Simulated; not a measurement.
# Zr6In2, PBE: a self-consistent calculation at fixed positions

Program: an electronic-structure code (development build), plane waves with its own PAW datasets. The cell is strained, with displaced atoms. It was generated, and needn't be a real material.

## Input

Lengths are in Å, energies in eV and positions fractional. Keys for the starting density, mixing and convergence are left out.

```yaml
crystal:
  lattice:
    - [9.287641, 0.014724, -0.010304]
    - [0.007362, 4.547329, 0.029901]
    - [-0.005152, 0.029901, 4.519578]
  atoms:
    - { symbol: Zr, position: [0.003725, 0.494739, 0.481037] }
    - { symbol: Zr, position: [0.503588, 0.505834, 0.491686] }
    - { symbol: Zr, position: [0.249753, 0.995383, 0.504848] }
    - { symbol: Zr, position: [0.744577, 0.987318, 0.512701] }
    - { symbol: Zr, position: [0.255531, 0.490751, 0.999895] }
    - { symbol: Zr, position: [0.750774, 0.521587, 0.013612] }
    - { symbol: In, position: [0.995337, 0.006372, 0.012371] }
    - { symbol: In, position: [0.499514, 0.999777, 0.010784] }
kpoints:
  mp_grid: { grid: [2, 4, 4], shift: [0.5, 0.5, 0.5] }
magnetization:
  spin_polarized: false
scf:
  occupations: { method: fermi_dirac }
  lower_state_search: "off"
hamiltonian:
  pseudopotentials: { kind: paw }
  xc: pbe
basis:
  ecutwfc: 420
```

## Result

- Free energy: -36300.5065 eV per cell, -4537.5633 eV per atom (its zero depends on the PAW datasets)
- Energy extrapolated to zero smearing: -36300.3993 eV per cell
- Valence electrons: 98
- k-points at the start of the run: 16
- Spin: not polarised

Electrons near each atom are the smooth valence density's integral over a sphere (radii in Å: Zr 1.40, In 1.40). The spheres may overlap, only waves up to 11 Å⁻¹ are summed, and the values aren't ionic charges.

| Atom | Electrons |
|---|---|
| Zr 1 | 9.97 |
| Zr 2 | 10.00 |
| Zr 3 | 9.98 |
| Zr 4 | 9.99 |
| Zr 5 | 9.98 |
| Zr 6 | 10.00 |
| In 7 | 11.58 |
| In 8 | 11.60 |

Long-wave Fourier components of the smooth valence density, as its integral over the cell times exp(-iG·r), in electrons:

| h k l | d, Å | Re | Im |
|---|---|---|---|
| 1 0 0 | 9.288 | -0.70 | 0.31 |
| 2 0 0 | 4.644 | 2.86 | -0.08 |
| 0 1 0 | 4.547 | 2.95 | 1.27 |
| 0 0 1 | 4.519 | 2.91 | -2.73 |
| 1 1 0 | 4.089 | -1.99 | -0.67 |
| 1 -1 0 | 4.079 | 1.94 | 1.24 |
| 1 0 -1 | 4.067 | -0.23 | 0.91 |
| 1 0 1 | 4.060 | 0.36 | -0.40 |
| 2 1 0 | 3.254 | 3.50 | -1.35 |
| 2 -1 0 | 3.244 | 3.36 | 1.65 |
| 2 0 -1 | 3.242 | 3.46 | 4.51 |
| 2 0 1 | 3.235 | 3.52 | -0.34 |
| 0 1 1 | 3.227 | 3.50 | 0.62 |
| 0 1 -1 | 3.184 | 3.52 | -1.70 |

This state isn't known to be the ground state.
